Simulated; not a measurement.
# ZnAgF3, Hartree-Fock: a self-consistent calculation at fixed positions

Program: an electronic-structure code (development build), plane waves with its own PAW datasets. The cell is strained, with displaced atoms. It was generated, and needn't be a real material.

## Input

Lengths are in Å, energies in eV and positions fractional. Keys for the starting density, mixing and convergence are left out.

```yaml
crystal:
  lattice:
    - [3.96067, 0.038617, -0.020505]
    - [0.038617, 3.873598, 0.016512]
    - [-0.020505, 0.016512, 3.979114]
  atoms:
    - { symbol: Zn, position: [0.494665, 0.507785, 0.515175] }
    - { symbol: Ag, position: [0.027959, 0.011703, 0.99017] }
    - { symbol: F, position: [0.52215, 0.454321, 0.951549] }
    - { symbol: F, position: [0.967043, 0.556871, 0.547027] }
    - { symbol: F, position: [0.49577, 0.032145, 0.475592] }
kpoints:
  mp_grid: { grid: [3, 3, 3], shift: [0, 0, 0] }
magnetization:
  spin_polarized: false
scf:
  occupations: { method: fermi_dirac }
hamiltonian:
  pseudopotentials: { kind: paw }
  xc: hf
basis:
  ecutwfc: 420
```

## Result

The hybrid ran on the mesh above. Its free energy and density were then corrected to a 5×5×5 mesh, by adding the change that a PBE run showed between the two meshes.

- Free energy: -13215.0872 eV per cell, -2643.0174 eV per atom (its zero depends on the PAW datasets)
- Valence electrons: 52
- k-points at the start of the run: 14
- Spin: not polarised

Electrons near each atom are the smooth valence density's integral over a sphere (radii in Å: Zn 1.40, Ag 1.40, F 0.96). The spheres may overlap, only waves up to 11 Å⁻¹ are summed, and the values aren't ionic charges.

| Atom | Electrons |
|---|---|
| Zn 1 | 12.33 |
| Ag 2 | 17.72 |
| F 3 | 6.91 |
| F 4 | 6.88 |
| F 5 | 6.89 |

Long-wave Fourier components of the smooth valence density, as its integral over the cell times exp(-iG·r), in electrons:

| h k l | d, Å | Re | Im |
|---|---|---|---|
| 0 0 1 | 3.979 | -0.78 | 4.57 |
| 1 0 0 | 3.960 | -1.15 | -0.91 |
| 0 1 0 | 3.873 | -0.39 | -1.46 |
| 1 0 -1 | 2.821 | 15.7 | -2.79 |
| 1 1 0 | 2.797 | 14.6 | -0.57 |
| 1 0 1 | 2.792 | 14.8 | -1.34 |
| 0 1 1 | 2.787 | 14.6 | -7.34 |
| 0 1 -1 | 2.764 | 15.0 | 0.40 |
| 1 -1 0 | 2.742 | 15.1 | -6.83 |
| 1 1 -1 | 2.289 | 16.0 | -5.25 |
| 1 1 1 | 2.287 | 15.7 | -1.15 |
| 1 -1 -1 | 2.272 | 13.9 | -2.16 |
| 1 -1 1 | 2.244 | 15.9 | 2.06 |
| 0 0 2 | 1.989 | 25.5 | 1.10 |

This state isn't known to be the ground state.
